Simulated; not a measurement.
# Ni4H4Ge4Nd4, a composed functional: a self-consistent calculation at fixed positions

Program: an electronic-structure code (development build), plane waves with its own PAW datasets. The cell is a known structure type with other elements put in, at an estimated volume. It was generated, and needn't be a real material.

## Input

Lengths are in Å, energies in eV and positions fractional. Keys for the starting density, mixing and convergence are left out.

```yaml
crystal:
  lattice:
    - [6.876716, 0.0, 0.0]
    - [0.0, 8.024419, 0.0]
    - [0.0, 0.0, 4.178474]
  atoms:
    - { symbol: Ni, position: [0.7868, 0.8999, 0.233] }
    - { symbol: Ni, position: [0.2132, 0.1001, 0.733] }
    - { symbol: Ni, position: [0.7132, 0.3999, 0.733] }
    - { symbol: Ni, position: [0.2868, 0.6001, 0.233] }
    - { symbol: H, position: [0.4325, 0.0757, 0.768] }
    - { symbol: H, position: [0.5675, 0.9243, 0.268] }
    - { symbol: H, position: [0.0675, 0.5757, 0.268] }
    - { symbol: H, position: [0.9325, 0.4243, 0.768] }
    - { symbol: Ge, position: [0.6729, 0.5753, 0.259] }
    - { symbol: Ge, position: [0.3271, 0.4247, 0.759] }
    - { symbol: Ge, position: [0.8271, 0.0753, 0.759] }
    - { symbol: Ge, position: [0.1729, 0.9247, 0.259] }
    - { symbol: Nd, position: [0.01, 0.3063, 0.211] }
    - { symbol: Nd, position: [0.99, 0.6937, 0.711] }
    - { symbol: Nd, position: [0.49, 0.8063, 0.711] }
    - { symbol: Nd, position: [0.51, 0.1937, 0.211] }
kpoints:
  mp_grid: { grid: [3, 3, 4], shift: [0.5, 0.0, 0.0] }
magnetization:
  spin_polarized: false
scf:
  occupations: { method: fermi_dirac }
  lower_state_search: "off"
hamiltonian:
  pseudopotentials: { kind: paw }
  xc: { exchange: { b88: 0.49, pbe: 0.51 }, correlation: vwn5 }
basis:
  ecutwfc: 420
```

## Result

- Free energy: -70562.1325 eV per cell, -4410.1333 eV per atom (its zero depends on the PAW datasets)
- Energy extrapolated to zero smearing: -70561.0832 eV per cell
- Valence electrons: 188
- k-points at the start of the run: 12
- Spin: not polarised

Electrons near each atom are the smooth valence density's integral over a sphere (radii in Å: Ni 1.38, H 0.66, Ge 1.40, Nd 1.40). The spheres may overlap, only waves up to 11 Å⁻¹ are summed, and the values aren't ionic charges.

| Atom | Electrons |
|---|---|
| Ni 1 | 17.94 |
| Ni 2 | 17.94 |
| Ni 3 | 17.94 |
| Ni 4 | 17.94 |
| H 5 | 0.78 |
| H 6 | 0.78 |
| H 7 | 0.78 |
| H 8 | 0.78 |
| Ge 9 | 13.08 |
| Ge 10 | 13.08 |
| Ge 11 | 13.08 |
| Ge 12 | 13.08 |
| Nd 13 | 11.69 |
| Nd 14 | 11.69 |
| Nd 15 | 11.69 |
| Nd 16 | 11.69 |

Long-wave Fourier components of the smooth valence density, as its integral over the cell times exp(-iG·r), in electrons:

| h k l | d, Å | Re | Im |
|---|---|---|---|
| 1 1 0 | 5.222 | 14.8 | 0.00 |
| 1 -1 0 | 5.222 | 14.8 | 0.00 |
| 0 2 0 | 4.012 | 20.0 | 0.00 |
| 0 1 1 | 3.706 | 26.1 | -5.19 |
| 0 1 -1 | 3.706 | -26.1 | -5.19 |
| 1 2 0 | 3.466 | -23.6 | 0.00 |
| 1 -2 0 | 3.466 | 23.6 | 0.00 |
| 2 0 0 | 3.438 | -43.1 | 0.00 |
| 1 1 1 | 3.263 | 14.1 | 6.62 |
| 1 1 -1 | 3.263 | -14.1 | 6.62 |
| 1 -1 1 | 3.263 | 14.1 | 6.62 |
| 1 -1 -1 | 3.263 | -14.1 | 6.62 |
| 2 1 0 | 3.160 | -1.94 | 0.00 |
| 2 -1 0 | 3.160 | 1.94 | 0.00 |

This state isn't known to be the ground state.
